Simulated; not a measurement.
# Be2Hg2, r2SCAN: a self-consistent calculation at fixed positions

Program: an electronic-structure code (development build), plane waves with its own PAW datasets. The cell is a known structure type with other elements put in, then strained and with its atoms displaced. It was generated, and needn't be a real material.

## Input

Lengths are in Å, energies in eV and positions fractional. Keys for the starting density, mixing and convergence are left out.

```yaml
crystal:
  lattice:
    - [3.603298, 0.000815, 0.009003]
    - [-1.800943, 3.092225, 0.000828]
    - [0.014607, 0.009984, 5.791813]
  atoms:
    - { symbol: Be, position: [0.351118, 0.705192, 0.980625] }
    - { symbol: Be, position: [0.64088, 0.274872, 0.446599] }
    - { symbol: Hg, position: [0.332305, 0.701921, 0.3974] }
    - { symbol: Hg, position: [0.687679, 0.324971, 0.869641] }
kpoints:
  mp_grid: { grid: [6, 6, 3], shift: [0.5, 0.0, 0.5] }
magnetization:
  spin_polarized: false
scf:
  occupations: { method: fermi_dirac }
  lower_state_search: "off"
hamiltonian:
  pseudopotentials: { kind: paw }
  xc: r2scan
basis:
  ecutwfc: 500
```

## Result

- Free energy: -27836.9658 eV per cell, -6959.2414 eV per atom (its zero depends on the PAW datasets)
- Energy extrapolated to zero smearing: -27836.9420 eV per cell
- Valence electrons: 44
- k-points at the start of the run: 54
- Spin: not polarised

Electrons near each atom are the smooth valence density's integral over a sphere (radii in Å: Be 1.31, Hg 1.40). The spheres may overlap, only waves up to 11 Å⁻¹ are summed, and the values aren't ionic charges.

| Atom | Electrons |
|---|---|
| Be 1 | 2.60 |
| Be 2 | 3.52 |
| Hg 3 | 19.06 |
| Hg 4 | 18.93 |

Long-wave Fourier components of the smooth valence density, as its integral over the cell times exp(-iG·r), in electrons:

| h k l | d, Å | Re | Im |
|---|---|---|---|
| 0 0 1 | 5.792 | -1.95 | 1.96 |
| 1 0 0 | 3.114 | -12.0 | 0.72 |
| 1 -1 0 | 3.113 | -17.9 | -0.37 |
| 0 1 0 | 3.093 | -9.70 | 0.77 |
| 0 0 2 | 2.896 | 3.45 | 24.1 |
| 1 0 1 | 2.750 | -12.0 | 14.9 |
| 1 -1 1 | 2.745 | 12.4 | -12.7 |
| 1 -1 -1 | 2.739 | -10.0 | -11.3 |
| 1 0 -1 | 2.736 | 15.1 | 14.3 |
| 0 1 1 | 2.732 | 12.9 | -16.7 |
| 0 1 -1 | 2.724 | -14.7 | -13.1 |
| 1 0 2 | 2.127 | -1.82 | -9.90 |
| 1 -1 2 | 2.123 | -0.89 | -9.06 |
| 1 -1 -2 | 2.118 | -1.86 | 13.2 |

This state isn't known to be the ground state.
